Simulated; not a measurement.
# GdO2La, PBE +U: a self-consistent calculation at fixed positions

Program: an electronic-structure code (development build), plane waves with its own PAW datasets. The cell is a known structure type with other elements put in, then strained and with its atoms displaced. It was generated, and needn't be a real material.

## Input

Lengths are in Å, energies in eV and positions fractional. Keys for the starting density, mixing and convergence are left out.

```yaml
crystal:
  lattice:
    - [1.7522, 3.083966, 0.087352]
    - [-1.854756, 3.143177, 0.053732]
    - [0.091604, -1.936596, 6.176536]
  atoms:
    - { symbol: Gd, position: [0.032279, 0.071263, 0.028548], spin: 7.0 }
    - { symbol: O, position: [0.137185, 0.261773, 0.64469], spin: 0.0 }
    - { symbol: O, position: [0.712907, 0.835557, 0.27318], spin: 0.0 }
    - { symbol: La, position: [0.429641, 0.5257, 0.495008], spin: 0.0 }
kpoints:
  mp_grid: { grid: [6, 6, 3], shift: [0.5, 0.0, 0.5] }
magnetization:
  spin_polarized: true
scf:
  occupations: { method: fermi_dirac }
hamiltonian:
  pseudopotentials: { kind: paw }
  xc: pbe
  hubbard:
    projectors: all-electron-ortho-atomic
    sites:
      - { species: Gd, l: f, u_eff: 2.81 }
      - { species: O, l: p, u_eff: 0.0 }
    v: [{ species: [Gd, O], l: [f, p], v: 1.27, r_cut: 2.924 }]
basis:
  ecutwfc: 420
```

## Result

- Free energy: -16721.8043 eV per cell, -4180.4511 eV per atom (its zero depends on the PAW datasets)
- Energy extrapolated to zero smearing: -16721.7733 eV per cell
- Valence electrons: 41
- k-points at the start of the run: 54
- Spin: collinear
- Total spin moment of the cell: about 7.5 μB

Electrons near each atom are the smooth valence density's integral over a sphere (radii in Å: Gd 1.40, O 0.95, La 1.40). The spheres may overlap, only waves up to 11 Å⁻¹ are summed, and the values aren't ionic charges. The spin moments are the program's own, from other spheres that don't overlap.

| Atom | Electrons | Spin moment, μB |
|---|---|---|
| Gd 1 | 15.73 | 6.97 |
| O 2 | 5.71 | 0.00 |
| O 3 | 5.65 | -0.01 |
| La 4 | 8.55 | 0.01 |

Long-wave Fourier components of the smooth valence density, as its integral over the cell times exp(-iG·r), in electrons:

| h k l | d, Å | Re | Im |
|---|---|---|---|
| 0 0 1 | 6.218 | 2.45 | -4.17 |
| 0 1 0 | 3.124 | 7.27 | -4.60 |
| 0 0 2 | 3.109 | 9.03 | -6.70 |
| 1 0 0 | 3.053 | 8.32 | -3.01 |
| 1 1 -1 | 3.045 | 4.61 | -5.68 |
| 0 1 -1 | 2.992 | 6.42 | 1.25 |
| 1 1 0 | 2.991 | 4.20 | -6.48 |
| 1 0 -1 | 2.886 | 4.99 | -0.55 |
| 0 1 1 | 2.626 | 17.1 | -6.12 |
| 1 0 1 | 2.615 | 16.1 | 2.41 |
| 1 1 -2 | 2.535 | 18.4 | -4.46 |
| 1 1 1 | 2.444 | 8.65 | -4.71 |
| 0 1 -2 | 2.407 | 8.68 | -3.20 |
| 1 0 -2 | 2.328 | 9.75 | 0.21 |

This state isn't known to be the ground state.
